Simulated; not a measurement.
# B4SiW2, r2SCAN: a self-consistent calculation at fixed positions

Program: an electronic-structure code (development build), plane waves with its own PAW datasets. The cell is a crystal's, with a point defect. It was generated, and needn't be a real material.

## Input

Lengths are in Å, energies in eV and positions fractional. Keys for the starting density, mixing and convergence are left out.

```yaml
crystal:
  lattice:
    - [1.62881, 2.769304, -0.019301]
    - [-1.555586, 2.727028, 0.00728]
    - [-0.085998, -1.848193, 7.296435]
  atoms:
    - { symbol: B, position: [0.218245, 0.178097, 0.559438] }
    - { symbol: B, position: [0.83856, 0.790207, 0.454443] }
    - { symbol: B, position: [0.33023, 0.34879, 0.982432] }
    - { symbol: B, position: [0.682167, 0.670295, 0.991436] }
    - { symbol: Si, position: [0.518567, 0.523459, 0.498922] }
    - { symbol: W, position: [0.073726, 0.090838, 0.226603], spin: 1.0 }
    - { symbol: W, position: [0.965553, 0.907684, 0.784231], spin: 1.0 }
kpoints:
  mp_grid: { grid: [6, 7, 3], shift: [0.5, 0.0, 0.0] }
magnetization:
  spin_polarized: true
scf:
  occupations: { method: fermi_dirac }
hamiltonian:
  pseudopotentials: { kind: paw }
  xc: r2scan
basis:
  ecutwfc: 500
```

## Result

- Free energy: -22054.2653 eV per cell, -3150.6093 eV per atom (its zero depends on the PAW datasets)
- Energy extrapolated to zero smearing: -22054.2217 eV per cell
- Valence electrons: 44
- k-points at the start of the run: 63
- Spin: collinear, with every site's spin moment under 0.01 μB

Electrons near each atom are the smooth valence density's integral over a sphere (radii in Å: B 1.15, Si 1.40, W 1.40). The spheres may overlap, only waves up to 11 Å⁻¹ are summed, and the values aren't ionic charges.

| Atom | Electrons |
|---|---|
| B 1 | 3.77 |
| B 2 | 3.83 |
| B 3 | 3.33 |
| B 4 | 3.29 |
| Si 5 | 5.75 |
| W 6 | 12.55 |
| W 7 | 12.78 |

Long-wave Fourier components of the smooth valence density, as its integral over the cell times exp(-iG·r), in electrons:

| h k l | d, Å | Re | Im |
|---|---|---|---|
| 0 0 1 | 7.292 | 1.44 | 0.47 |
| 0 0 2 | 3.646 | -8.51 | 1.53 |
| 1 0 0 | 2.759 | 11.3 | -1.56 |
| 1 1 -1 | 2.727 | 10.8 | -0.55 |
| 1 0 -1 | 2.711 | 4.57 | -0.35 |
| 0 1 0 | 2.707 | 9.57 | 0.40 |
| 1 1 0 | 2.662 | 5.45 | -0.87 |
| 0 1 -1 | 2.635 | 6.62 | 0.13 |
| 1 0 1 | 2.466 | -2.05 | 0.20 |
| 1 1 -2 | 2.459 | -4.00 | 0.20 |
| 0 1 1 | 2.450 | -4.83 | 0.01 |
| 0 0 3 | 2.430 | -5.61 | 1.23 |
| 1 0 -2 | 2.368 | -7.87 | 0.51 |
| 1 1 1 | 2.322 | -6.46 | 1.05 |

This state isn't known to be the ground state.
